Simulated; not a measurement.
# B4Ir4, PBE with spin-orbit coupling: a self-consistent calculation at fixed positions

Program: an electronic-structure code (development build), plane waves with its own PAW datasets. The cell is a known structure type with other elements put in, at an estimated volume. It was generated, and needn't be a real material.

## Input

Lengths are in Å, energies in eV and positions fractional. Keys for the starting density, mixing and convergence are left out.

```yaml
crystal:
  lattice:
    - [4.94291549, 0.0, 0.0]
    - [0.0, 2.85564999, 0.0]
    - [0.0, 0.0, 5.57878909]
  atoms:
    - { symbol: B, position: [0.19, 0.25, 0.57] }
    - { symbol: B, position: [0.31, 0.75, 0.07] }
    - { symbol: B, position: [0.69, 0.25, 0.93] }
    - { symbol: B, position: [0.81, 0.75, 0.43] }
    - { symbol: Ir, position: [0.005, 0.25, 0.2], spin: 1, spin_axis: [0.0, 0.0, 1.0] }
    - { symbol: Ir, position: [0.495, 0.75, 0.7], spin: 1, spin_axis: [0.0, 0.0, 1.0] }
    - { symbol: Ir, position: [0.505, 0.25, 0.3], spin: 1, spin_axis: [0.0, 0.0, 1.0] }
    - { symbol: Ir, position: [0.995, 0.75, 0.8], spin: 1, spin_axis: [0.0, 0.0, 1.0] }
kpoints:
  mp_grid: { grid: [4, 6, 3], shift: [0.5, 0.0, 0.5] }
magnetization:
  noncollinear: true
  spin_orbit: true
scf:
  occupations: { method: cold, width: 0.0316 }
hamiltonian:
  pseudopotentials: { kind: paw_fr }
  xc: pbe
basis:
  ecutwfc: 420
```

## Result

- Free energy: -48491.3169 eV per cell, -6061.4146 eV per atom (its zero depends on the PAW datasets)
- Energy extrapolated to zero smearing: -48491.3174 eV per cell
- Valence electrons: 80
- k-points at the start of the run: 16
- Spin: spinor wavefunctions, with every site's spin moment under 0.01 μB

Electrons near each atom are the smooth valence density's integral over a sphere (radii in Å: B 1.15, Ir 1.40). The spheres may overlap, only waves up to 11 Å⁻¹ are summed, and the values aren't ionic charges.

| Atom | Electrons |
|---|---|
| B 1 | 3.33 |
| B 2 | 3.33 |
| B 3 | 3.33 |
| B 4 | 3.33 |
| Ir 5 | 16.80 |
| Ir 6 | 16.80 |
| Ir 7 | 16.80 |
| Ir 8 | 16.80 |

Long-wave Fourier components of the smooth valence density, as its integral over the cell times exp(-iG·r), in electrons:

| h k l | d, Å | Re | Im |
|---|---|---|---|
| 1 0 1 | 3.700 | 12.1 | 0.00 |
| 1 0 -1 | 3.700 | 12.1 | 0.00 |
| 0 0 2 | 2.789 | -26.7 | 0.00 |
| 0 1 1 | 2.542 | -29.6 | 0.00 |
| 0 1 -1 | 2.542 | 29.6 | 0.00 |
| 2 0 0 | 2.471 | 28.8 | 0.00 |
| 1 0 2 | 2.429 | -3.06 | 0.00 |
| 1 0 -2 | 2.429 | 3.06 | 0.00 |
| 1 1 1 | 2.261 | 2.24 | 0.00 |
| 1 1 -1 | 2.261 | 2.24 | 0.00 |
| 1 -1 1 | 2.261 | -2.24 | 0.00 |
| 1 -1 -1 | 2.261 | -2.24 | 0.00 |
| 2 0 1 | 2.260 | -0.77 | 0.00 |
| 2 0 -1 | 2.260 | 0.77 | 0.00 |

This state isn't known to be the ground state.
